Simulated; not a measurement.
# SrFe, r2SCAN: a self-consistent calculation at fixed positions

Program: an electronic-structure code (development build), plane waves with its own PAW datasets. The cell is a known structure type with other elements put in, then strained and with its atoms displaced. It was generated, and needn't be a real material.

## Input

Lengths are in Å, energies in eV and positions fractional. Keys for the starting density, mixing and convergence are left out.

```yaml
crystal:
  lattice:
    - [3.67776, 0.016316, 0.017129]
    - [0.016316, 3.64592, -0.006242]
    - [0.017129, -0.006242, 3.65202]
  atoms:
    - { symbol: Sr, position: [0.507932, 0.485291, 0.536951] }
    - { symbol: Fe, position: [0.022974, 0.048454, 0.006707] }
kpoints:
  mp_grid: { grid: [5, 5, 5], shift: [0.5, 0.0, 0.5] }
magnetization:
  spin_polarized: false
scf:
  occupations: { method: fermi_dirac }
  lower_state_search: "off"
hamiltonian:
  pseudopotentials: { kind: paw }
  xc: r2scan
basis:
  ecutwfc: 500
```

## Result

- Free energy: -8037.5810 eV per cell, -4018.7905 eV per atom (its zero depends on the PAW datasets)
- Energy extrapolated to zero smearing: -8037.4795 eV per cell
- Valence electrons: 26
- k-points at the start of the run: 63
- Spin: not polarised

Electrons near each atom are the smooth valence density's integral over a sphere (radii in Å: Sr 1.40, Fe 1.40). The spheres may overlap, only waves up to 11 Å⁻¹ are summed, and the values aren't ionic charges.

| Atom | Electrons |
|---|---|
| Sr 1 | 8.16 |
| Fe 2 | 15.25 |

Long-wave Fourier components of the smooth valence density, as its integral over the cell times exp(-iG·r), in electrons:

| h k l | d, Å | Re | Im |
|---|---|---|---|
| 1 0 0 | 3.678 | 6.85 | -1.54 |
| 0 0 1 | 3.652 | 7.11 | 0.78 |
| 0 1 0 | 3.646 | 6.43 | -4.33 |
| 1 0 1 | 2.603 | 13.9 | -3.00 |
| 1 1 0 | 2.601 | 13.2 | -4.40 |
| 0 1 -1 | 2.585 | 13.6 | -1.51 |
| 1 0 -1 | 2.579 | 14.0 | -0.39 |
| 1 -1 0 | 2.578 | 14.0 | 1.13 |
| 0 1 1 | 2.576 | 13.5 | -4.06 |
| 1 1 1 | 2.123 | 5.21 | -3.69 |
| 1 -1 1 | 2.115 | 6.32 | 2.03 |
| 1 1 -1 | 2.114 | 5.56 | -4.24 |
| 1 -1 -1 | 2.097 | 6.02 | 1.54 |
| 2 0 0 | 1.839 | 9.22 | -2.38 |

This state isn't known to be the ground state.
